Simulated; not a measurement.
# ThIn3, PBE: a self-consistent calculation at fixed positions

Program: an electronic-structure code (development build), plane waves with its own PAW datasets. The cell matches entry 1539567 of the Crystallography Open Database, at 1.026 times its volume per atom.

## Input

Lengths are in Å, energies in eV and positions fractional. Keys for the starting density, mixing and convergence are left out.

```yaml
crystal:
  lattice:
    - [5.00289517, 0.0, 0.0]
    - [0.0, 5.00289517, 0.0]
    - [0.0, 0.0, 5.00289517]
  atoms:
    - { symbol: Th, position: [0.0, 0.0, 0.0] }
    - { symbol: In, position: [0.0, 0.5, 0.5] }
    - { symbol: In, position: [0.5, 0.0, 0.5] }
    - { symbol: In, position: [0.5, 0.5, 0.0] }
kpoints:
  mp_grid: { grid: [4, 4, 4], shift: [0.0, 0.0, 0.0] }
magnetization:
  spin_polarized: false
scf:
  occupations: { method: fermi_dirac }
  lower_state_search: "off"
hamiltonian:
  pseudopotentials: { kind: paw }
  xc: pbe
basis:
  ecutwfc: 420
```

## Result

- Free energy: -30028.2189 eV per cell, -7507.0547 eV per atom (its zero depends on the PAW datasets)
- Energy extrapolated to zero smearing: -30028.1523 eV per cell
- Valence electrons: 51
- k-points at the start of the run: 10
- Spin: not polarised

Electrons near each atom are the smooth valence density's integral over a sphere (radii in Å: Th 1.40, In 1.40). The spheres may overlap, only waves up to 11 Å⁻¹ are summed, and the values aren't ionic charges.

| Atom | Electrons |
|---|---|
| Th 1 | 8.41 |
| In 2 | 11.36 |
| In 3 | 11.36 |
| In 4 | 11.36 |

Long-wave Fourier components of the smooth valence density, as its integral over the cell times exp(-iG·r), in electrons:

| h k l | d, Å | Re | Im |
|---|---|---|---|
| 0 0 1 | 5.003 | -2.80 | 0.00 |
| 0 1 0 | 5.003 | -2.80 | 0.00 |
| 1 0 0 | 5.003 | -2.80 | 0.00 |
| 0 1 1 | 3.538 | -3.67 | 0.00 |
| 0 1 -1 | 3.538 | -3.67 | 0.00 |
| 1 0 1 | 3.538 | -3.67 | 0.00 |
| 1 0 -1 | 3.538 | -3.67 | 0.00 |
| 1 1 0 | 3.538 | -3.67 | 0.00 |
| 1 -1 0 | 3.538 | -3.67 | 0.00 |
| 1 1 1 | 2.888 | 25.2 | 0.00 |
| 1 1 -1 | 2.888 | 25.2 | 0.00 |
| 1 -1 1 | 2.888 | 25.2 | 0.00 |
| 1 -1 -1 | 2.888 | 25.2 | 0.00 |
| 0 0 2 | 2.501 | 21.2 | 0.00 |

This state isn't known to be the ground state.
